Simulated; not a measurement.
# Cu2Sc2O4, r2SCAN0: a self-consistent calculation at fixed positions

Program: an electronic-structure code (development build), plane waves with its own PAW datasets. The cell matches entry 4000162 of the Crystallography Open Database, at 1.036 times its volume per atom.

## Input

Lengths are in Å, energies in eV and positions fractional. Keys for the starting density, mixing and convergence are left out.

```yaml
crystal:
  lattice:
    - [1.627976, 2.819734, 0.0]
    - [-1.627976, 2.819734, 0.0]
    - [0.0, 0.0, 11.538787]
  atoms:
    - { symbol: Cu, position: [0.3333, 0.3334, 0.25] }
    - { symbol: Cu, position: [0.6666, 0.6667, 0.75] }
    - { symbol: Sc, position: [0.0, 0.0, 0.0] }
    - { symbol: Sc, position: [0.0, 0.0, 0.5] }
    - { symbol: O, position: [0.3333, 0.3334, 0.08953] }
    - { symbol: O, position: [0.6666, 0.6667, 0.58953] }
    - { symbol: O, position: [0.3333, 0.3334, 0.41047] }
    - { symbol: O, position: [0.6667, 0.6667, 0.91047] }
kpoints:
  mp_grid: { grid: [4, 4, 1], shift: [0, 0, 0] }
magnetization:
  spin_polarized: false
scf:
  occupations: { method: methfessel_paxton, width: 0.0184 }
hamiltonian:
  pseudopotentials: { kind: paw }
  xc: r2scan0
basis:
  ecutwfc: 500
```

## Result

The hybrid ran on the mesh above. Its free energy and density were then corrected to a 6×6×2 mesh, by adding the change that an r2SCAN run showed between the two meshes.

- Free energy: -19821.5238 eV per cell, -2477.6905 eV per atom (its zero depends on the PAW datasets)
- Valence electrons: 84
- k-points at the start of the run: 10
- Spin: not polarised

Electrons near each atom are the smooth valence density's integral over a sphere (radii in Å: Cu 1.40, Sc 1.40, O 0.95). The spheres may overlap, only waves up to 11 Å⁻¹ are summed, and the values aren't ionic charges.

| Atom | Electrons |
|---|---|
| Cu 1 | 18.95 |
| Cu 2 | 18.95 |
| Sc 3 | 9.76 |
| Sc 4 | 9.76 |
| O 5 | 5.81 |
| O 6 | 5.81 |
| O 7 | 5.81 |
| O 8 | 5.81 |

Long-wave Fourier components of the smooth valence density, as its integral over the cell times exp(-iG·r), in electrons:

| h k l | d, Å | Re | Im |
|---|---|---|---|
| 0 0 2 | 5.769 | -7.19 | 0.00 |
| 0 0 4 | 2.885 | 29.8 | 0.00 |
| 0 1 0 | 2.820 | -11.2 | 0.01 |
| 1 0 0 | 2.820 | -11.2 | -0.01 |
| 1 1 0 | 2.820 | -11.2 | 0.00 |
| 0 1 1 | 2.739 | -32.1 | 0.01 |
| 0 1 -1 | 2.739 | 32.1 | -0.01 |
| 1 0 1 | 2.739 | -32.1 | -0.01 |
| 1 0 -1 | 2.739 | 32.1 | 0.01 |
| 1 1 1 | 2.739 | 32.1 | 0.00 |
| 1 1 -1 | 2.739 | -32.1 | 0.00 |
| 0 1 2 | 2.533 | 20.6 | 0.00 |
| 0 1 -2 | 2.533 | 20.6 | 0.00 |
| 1 0 2 | 2.533 | 20.6 | 0.01 |

This state isn't known to be the ground state.
